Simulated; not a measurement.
# Ni14, r2SCAN: a self-consistent calculation at fixed positions

Program: an electronic-structure code (development build), plane waves with its own PAW datasets. The cell is a slab in vacuum. It was generated, and needn't be a real material.

## Input

Lengths are in Å, energies in eV and positions fractional. Keys for the starting density, mixing and convergence are left out.

```yaml
crystal:
  lattice:
    - [2.547311, 0.0, 0.0]
    - [1.296697, 2.177142, 0.0]
    - [0.0, 0.0, 41.128149]
  atoms:
    - { symbol: Ni, position: [0.13092, 0.220267, 0.023729] }
    - { symbol: Ni, position: [0.43702, 0.480062, 0.071896] }
    - { symbol: Ni, position: [0.807628, 0.837297, 0.123486] }
    - { symbol: Ni, position: [0.142038, 0.169773, 0.182189] }
    - { symbol: Ni, position: [0.456138, 0.439641, 0.228336] }
    - { symbol: Ni, position: [0.798374, 0.794604, 0.27462] }
    - { symbol: Ni, position: [0.093432, 0.118171, 0.329729] }
    - { symbol: Ni, position: [0.430206, 0.369164, 0.37382] }
    - { symbol: Ni, position: [0.855247, 0.666293, 0.427864] }
    - { symbol: Ni, position: [0.097677, 0.064129, 0.475536] }
    - { symbol: Ni, position: [0.477373, 0.365305, 0.527711] }
    - { symbol: Ni, position: [0.815394, 0.710228, 0.581845] }
    - { symbol: Ni, position: [0.170997, 0.007789, 0.628072] }
    - { symbol: Ni, position: [0.450525, 0.335441, 0.678954] }
kpoints:
  mp_grid: { grid: [8, 8, 1], shift: [0.0, 0.0, 0.0] }
magnetization:
  spin_polarized: false
scf:
  occupations: { method: fermi_dirac, width: 0.0428 }
  lower_state_search: "off"
hamiltonian:
  pseudopotentials: { kind: paw }
  xc: r2scan
basis:
  ecutwfc: 500
```

## Result

- Free energy: -81828.9385 eV per cell, -5844.9242 eV per atom (its zero depends on the PAW datasets)
- Energy extrapolated to zero smearing: -81828.7704 eV per cell
- Valence electrons: 252
- k-points at the start of the run: 34
- Spin: not polarised

Electrons near each atom are the smooth valence density's integral over a sphere (radii in Å: Ni 1.38). The spheres may overlap, only waves up to 11 Å⁻¹ are summed, and the values aren't ionic charges.

| Atom | Electrons |
|---|---|
| Ni 1 | 17.67 |
| Ni 2 | 17.87 |
| Ni 3 | 17.62 |
| Ni 4 | 17.79 |
| Ni 5 | 18.04 |
| Ni 6 | 17.83 |
| Ni 7 | 17.93 |
| Ni 8 | 17.95 |
| Ni 9 | 17.82 |
| Ni 10 | 17.84 |
| Ni 11 | 17.69 |
| Ni 12 | 17.85 |
| Ni 13 | 17.90 |
| Ni 14 | 17.61 |

Long-wave Fourier components of the smooth valence density, as its integral over the cell times exp(-iG·r), in electrons:

| h k l | d, Å | Re | Im |
|---|---|---|---|
| 0 0 1 | 41.128 | -54.8 | -73.1 |
| 0 0 2 | 20.564 | 14.8 | -50.8 |
| 0 0 3 | 13.709 | 17.1 | -2.62 |
| 0 0 4 | 10.282 | -10.9 | -8.83 |
| 0 0 5 | 8.226 | 3.27 | -30.1 |
| 0 0 6 | 6.855 | 7.61 | -12.0 |
| 0 0 7 | 5.875 | -12.2 | -4.21 |
| 0 0 8 | 5.141 | -3.34 | -2.45 |
| 0 0 9 | 4.570 | 11.2 | -17.5 |
| 0 0 10 | 4.113 | -0.49 | -1.87 |
| 0 0 11 | 3.739 | -2.26 | -2.28 |
| 0 0 12 | 3.427 | -0.41 | -31.0 |
| 0 0 13 | 3.164 | -3.57 | 6.01 |
| 0 0 14 | 2.938 | -10.5 | 5.41 |

This state isn't known to be the ground state.
